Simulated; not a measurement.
# Tl, r2SCAN: a self-consistent calculation at fixed positions

Program: an electronic-structure code (development build), plane waves with its own PAW datasets. The system is an isolated atom, molecule or cluster in a periodic box.

## Input

Lengths are in Å, energies in eV and positions fractional. Keys for the starting density, mixing and convergence are left out.

```yaml
crystal:
  lattice:
    - [8.951459, 0.0, 0.0]
    - [0.0, 8.951459, 0.0]
    - [0.0, 0.0, 8.951459]
  atoms:
    - { symbol: Tl, position: [0.5, 0.5, 0.5], spin: 1.0 }
kpoints:
  mp_grid: { grid: [1, 1, 1], shift: [0.0, 0.0, 0.0] }
magnetization:
  spin_polarized: true
scf:
  occupations: { method: fermi_dirac, width: 0.0641 }
hamiltonian:
  pseudopotentials: { kind: paw }
  xc: r2scan
basis:
  ecutwfc: 500
```

## Result

- Free energy: -11456.4835 eV per cell, -11456.4835 eV per atom (its zero depends on the PAW datasets)
- Energy extrapolated to zero smearing: -11456.4804 eV per cell
- Valence electrons: 13
- k-points at the start of the run: 1 (the crystal's symmetry wasn't imposed)
- Spin: collinear
- Total spin moment of the cell: about 1.0 μB

Electrons near each atom are the smooth valence density's integral over a sphere (radii in Å: Tl 1.40). The spheres may overlap, only waves up to 11 Å⁻¹ are summed, and the values aren't ionic charges. The spin moments are the program's own, from other spheres that don't overlap.

| Atom | Electrons | Spin moment, μB |
|---|---|---|
| Tl 1 | 11.15 | 0.98 |

Long-wave Fourier components of the smooth valence density, as its integral over the cell times exp(-iG·r), in electrons:

| h k l | d, Å | Re | Im |
|---|---|---|---|
| 0 0 1 | 8.951 | -11.9 | 0.00 |
| 0 1 0 | 8.951 | -11.9 | 0.00 |
| 1 0 0 | 8.951 | -11.9 | 0.00 |
| 0 1 1 | 6.330 | 11.2 | 0.00 |
| 0 1 -1 | 6.330 | 10.8 | 0.00 |
| 1 0 1 | 6.330 | 11.2 | 0.00 |
| 1 0 -1 | 6.330 | 10.8 | 0.00 |
| 1 1 0 | 6.330 | 10.8 | 0.00 |
| 1 -1 0 | 6.330 | 11.2 | 0.00 |
| 1 1 1 | 5.168 | -10.3 | 0.00 |
| 1 1 -1 | 5.168 | -9.77 | 0.00 |
| 1 -1 1 | 5.168 | -10.3 | 0.00 |
| 1 -1 -1 | 5.168 | -10.3 | 0.00 |
| 0 0 2 | 4.476 | 9.47 | 0.00 |

This state isn't known to be the ground state.
